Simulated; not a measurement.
# Ni4CoGe2S7, PBE: a self-consistent calculation at fixed positions

Program: an electronic-structure code (development build), plane waves with its own PAW datasets. The cell is a slab in vacuum. It was generated, and needn't be a real material.

## Input

Lengths are in Å, energies in eV and positions fractional. Keys for the starting density, mixing and convergence are left out.

```yaml
crystal:
  lattice:
    - [10.013921, 0.0, 0.0]
    - [-0.845671, -8.394972, 0.0]
    - [0.0, 0.0, 12.186072]
  atoms:
    - { symbol: Ni, position: [0.879635, 0.071746, 0.100682] }
    - { symbol: Ni, position: [0.502218, 0.97658, 0.131954] }
    - { symbol: Ni, position: [0.614174, 0.381995, 0.000514] }
    - { symbol: Ni, position: [0.775939, 0.672687, 0.200457] }
    - { symbol: Co, position: [0.414962, 0.527255, 0.234711] }
    - { symbol: Ge, position: [0.237064, 0.216536, 0.069488] }
    - { symbol: Ge, position: [0.161148, 0.806499, 0.181848] }
    - { symbol: S, position: [0.080323, 0.987061, 0.048156] }
    - { symbol: S, position: [0.273343, 0.324333, 0.235184] }
    - { symbol: S, position: [0.354682, 0.744917, 0.129981] }
    - { symbol: S, position: [0.442255, 0.151686, 0.019368] }
    - { symbol: S, position: [0.712467, 0.878484, 0.091154] }
    - { symbol: S, position: [0.629485, 0.463485, 0.186065] }
    - { symbol: S, position: [0.999478, 0.592483, 0.150359] }
kpoints:
  mp_grid: { grid: [2, 2, 1], shift: [0.5, 0.5, 0.0] }
magnetization:
  spin_polarized: false
scf:
  occupations: { method: fermi_dirac }
  lower_state_search: "off"
hamiltonian:
  pseudopotentials: { kind: paw }
  xc: pbe
basis:
  ecutwfc: 420
```

## Result

- Free energy: -43383.2711 eV per cell, -3098.8051 eV per atom (its zero depends on the PAW datasets)
- Energy extrapolated to zero smearing: -43382.9315 eV per cell
- Valence electrons: 159
- k-points at the start of the run: 2
- Spin: not polarised

Electrons near each atom are the smooth valence density's integral over a sphere (radii in Å: Ni 1.38, Co 1.39, Ge 1.40, S 1.32). The spheres may overlap, only waves up to 11 Å⁻¹ are summed, and the values aren't ionic charges.

| Atom | Electrons |
|---|---|
| Ni 1 | 17.28 |
| Ni 2 | 17.46 |
| Ni 3 | 17.04 |
| Ni 4 | 17.36 |
| Co 5 | 16.50 |
| Ge 6 | 12.98 |
| Ge 7 | 12.98 |
| S 8 | 5.26 |
| S 9 | 5.35 |
| S 10 | 5.38 |
| S 11 | 5.37 |
| S 12 | 5.24 |
| S 13 | 5.25 |
| S 14 | 5.14 |

Long-wave Fourier components of the smooth valence density, as its integral over the cell times exp(-iG·r), in electrons:

| h k l | d, Å | Re | Im |
|---|---|---|---|
| 0 0 1 | 12.186 | 94.6 | -100 |
| 1 0 0 | 9.963 | -25.1 | 2.73 |
| 0 1 0 | 8.395 | 3.18 | 3.02 |
| 1 0 1 | 7.713 | -16.5 | 18.9 |
| 1 0 -1 | 7.713 | -10.0 | -4.68 |
| 0 1 1 | 6.913 | 39.4 | -9.94 |
| 0 1 -1 | 6.913 | -4.12 | -16.9 |
| 1 -1 0 | 6.763 | 26.2 | -15.6 |
| 1 1 0 | 6.125 | 10.9 | 5.98 |
| 0 0 2 | 6.093 | -8.01 | -86.6 |
| 1 -1 1 | 5.913 | 10.4 | -31.6 |
| 1 -1 -1 | 5.913 | 9.40 | 2.89 |
| 1 1 1 | 5.472 | 11.3 | 0.90 |
| 1 1 -1 | 5.472 | 3.02 | 2.36 |

This state isn't known to be the ground state.
